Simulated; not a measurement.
# S4Cu2Sc2, PBE: a self-consistent calculation at fixed positions

Program: an electronic-structure code (development build), plane waves with its own PAW datasets. The cell is strained, with displaced atoms. It was generated, and needn't be a real material.

## Input

Lengths are in Å, energies in eV and positions fractional. Keys for the starting density, mixing and convergence are left out.

```yaml
crystal:
  lattice:
    - [5.734271, 3.314964, 0.005408]
    - [-1.792735, 3.10939, 0.008932]
    - [-0.002878, 0.015185, 6.307301]
  atoms:
    - { symbol: S, position: [0.175568, 0.518163, 0.778718] }
    - { symbol: S, position: [0.659109, 0.956077, 0.810219] }
    - { symbol: S, position: [0.332701, 0.064874, 0.252289] }
    - { symbol: S, position: [0.816297, 0.489426, 0.233972] }
    - { symbol: Cu, position: [0.180054, 0.49082, 0.398408] }
    - { symbol: Cu, position: [0.671642, 0.003675, 0.405982] }
    - { symbol: Sc, position: [0.01108, 0.989127, 0.9848] }
    - { symbol: Sc, position: [0.507887, 0.419465, 0.002105] }
kpoints:
  mp_grid: { grid: [3, 5, 3], shift: [0.0, 0.5, 0.0] }
magnetization:
  spin_polarized: false
scf:
  occupations: { method: fermi_dirac }
  lower_state_search: "off"
hamiltonian:
  pseudopotentials: { kind: paw }
  xc: pbe
basis:
  ecutwfc: 420
```

## Result

- Free energy: -21139.3062 eV per cell, -2642.4133 eV per atom (its zero depends on the PAW datasets)
- Energy extrapolated to zero smearing: -21139.3057 eV per cell
- Valence electrons: 84
- k-points at the start of the run: 23
- Spin: not polarised

Electrons near each atom are the smooth valence density's integral over a sphere (radii in Å: S 1.32, Cu 1.40, Sc 1.40). The spheres may overlap, only waves up to 11 Å⁻¹ are summed, and the values aren't ionic charges.

| Atom | Electrons |
|---|---|
| S 1 | 5.46 |
| S 2 | 5.51 |
| S 3 | 5.71 |
| S 4 | 5.52 |
| Cu 5 | 18.71 |
| Cu 6 | 18.52 |
| Sc 7 | 9.58 |
| Sc 8 | 9.91 |

Long-wave Fourier components of the smooth valence density, as the integral over the cell of the density times exp(-iG·r), in electrons:

| h k l | d, Å | Re | Im |
|---|---|---|---|
| 1 0 0 | 6.623 | -1.82 | -0.62 |
| 0 0 1 | 6.307 | -7.05 | -20.0 |
| 1 0 1 | 4.571 | 0.30 | 2.07 |
| 1 0 -1 | 4.564 | 0.61 | -0.36 |
| 0 1 0 | 3.589 | 0.49 | -4.62 |
| 2 0 0 | 3.312 | -11.4 | -26.3 |
| 1 1 0 | 3.157 | -7.90 | 29.4 |
| 1 -1 0 | 3.154 | -4.91 | 22.1 |
| 0 0 2 | 3.154 | 12.5 | 31.6 |
| 0 1 1 | 3.126 | -2.70 | -0.18 |
| 0 1 -1 | 3.113 | 3.68 | -2.63 |
| 2 0 1 | 2.934 | 20.5 | 27.2 |
| 2 0 -1 | 2.930 | 30.3 | 5.25 |
| 1 0 2 | 2.849 | -0.10 | 1.57 |

This state isn't known to be the ground state.
